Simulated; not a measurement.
# Cr4Si2O8, PBE +U: a self-consistent calculation at fixed positions

Program: an electronic-structure code (development build), plane waves with its own PAW datasets. The cell is strained, with displaced atoms. It was generated, and needn't be a real material.

## Input

Lengths are in Å, energies in eV and positions fractional. Keys for the starting density, mixing and convergence are left out.

```yaml
crystal:
  lattice:
    - [-2.75966, 0.021213, 4.672823]
    - [2.74889, -0.015538, 4.666421]
    - [2.718281, 5.357237, 0.000103]
  symmetry: { detect: false, time_reversal: true }
  atoms:
    - { symbol: Cr, position: [0.49958, 0.459409, 0.263203], spin: 3.0 }
    - { symbol: Cr, position: [0.746545, 0.789696, 0.242752], spin: 3.0 }
    - { symbol: Cr, position: [0.531622, 0.527497, 0.757487], spin: 3.0 }
    - { symbol: Cr, position: [0.260123, 0.2212, 0.762753], spin: 3.0 }
    - { symbol: Si, position: [0.127598, 0.11252, 0.25671] }
    - { symbol: Si, position: [0.880756, 0.857478, 0.75815] }
    - { symbol: O, position: [0.305682, 0.135833, 0.088627] }
    - { symbol: O, position: [0.139482, 0.318059, 0.380302] }
    - { symbol: O, position: [0.247578, 0.789056, 0.399163] }
    - { symbol: O, position: [0.785359, 0.237797, 0.104553] }
    - { symbol: O, position: [0.697325, 0.83687, 0.917369] }
    - { symbol: O, position: [0.838487, 0.692788, 0.594432] }
    - { symbol: O, position: [0.726442, 0.246393, 0.596184] }
    - { symbol: O, position: [0.225775, 0.750084, 0.888905] }
kpoints:
  mp_grid: { grid: [4, 4, 4], shift: [0.5, 0.0, 0.5] }
magnetization:
  spin_polarized: true
scf:
  occupations: { method: fermi_dirac }
  lower_state_search: standard
hamiltonian:
  pseudopotentials: { kind: paw }
  xc: pbe
  hubbard:
    projectors: all-electron-ortho-atomic
    sites: [{ species: Cr, l: d, u: 7.58, j: 0.95 }]
basis:
  ecutwfc: 420
```

## Result

- Free energy: -19317.3616 eV per cell, -1379.8115 eV per atom (its zero depends on the PAW datasets)
- Energy extrapolated to zero smearing: -19317.3616 eV per cell
- Valence electrons: 112
- k-points at the start of the run: 32
- Spin: collinear
- Total spin moment of the cell: about 0.0 μB

Electrons near each atom are the smooth valence density's integral over a sphere (radii in Å: Cr 1.40, Si 1.40, O 0.95). The spheres may overlap, only waves up to 11 Å⁻¹ are summed, and the values aren't ionic charges. The spin moments are the program's own, from other spheres that don't overlap.

| Atom | Electrons | Spin moment, μB |
|---|---|---|
| Cr 1 | 13.70 | 2.81 |
| Cr 2 | 13.83 | -2.85 |
| Cr 3 | 13.74 | -2.97 |
| Cr 4 | 13.58 | 2.84 |
| Si 5 | 9.42 | 0.00 |
| Si 6 | 7.98 | 0.00 |
| O 7 | 6.03 | 0.01 |
| O 8 | 5.99 | 0.01 |
| O 9 | 6.03 | -0.01 |
| O 10 | 5.98 | -0.01 |
| O 11 | 6.03 | -0.01 |
| O 12 | 6.00 | -0.01 |
| O 13 | 5.91 | 0.01 |
| O 14 | 5.94 | 0.00 |

Long-wave Fourier components of the smooth valence density, as its integral over the cell times exp(-iG·r), in electrons:

| h k l | d, Å | Re | Im |
|---|---|---|---|
| 0 0 1 | 5.375 | 1.55 | -0.88 |
| 1 1 0 | 4.670 | -0.31 | -1.48 |
| 1 0 0 | 4.364 | -16.4 | 2.44 |
| 0 1 0 | 4.354 | -10.4 | -0.32 |
| 1 0 -1 | 4.325 | -12.7 | 0.84 |
| 0 1 1 | 4.320 | 11.6 | -2.13 |
| 1 1 1 | 3.527 | -0.61 | -0.46 |
| 1 1 -1 | 3.523 | -4.44 | -0.46 |
| 1 0 1 | 2.877 | 2.24 | -1.99 |
| 0 1 -1 | 2.874 | 3.53 | 1.77 |
| 1 0 -2 | 2.844 | -1.18 | 1.32 |
| 0 1 2 | 2.844 | 2.03 | -0.80 |
| 1 -1 -1 | 2.754 | -2.59 | 1.01 |
| 0 0 2 | 2.688 | -25.6 | 3.29 |

This state isn't known to be the ground state.
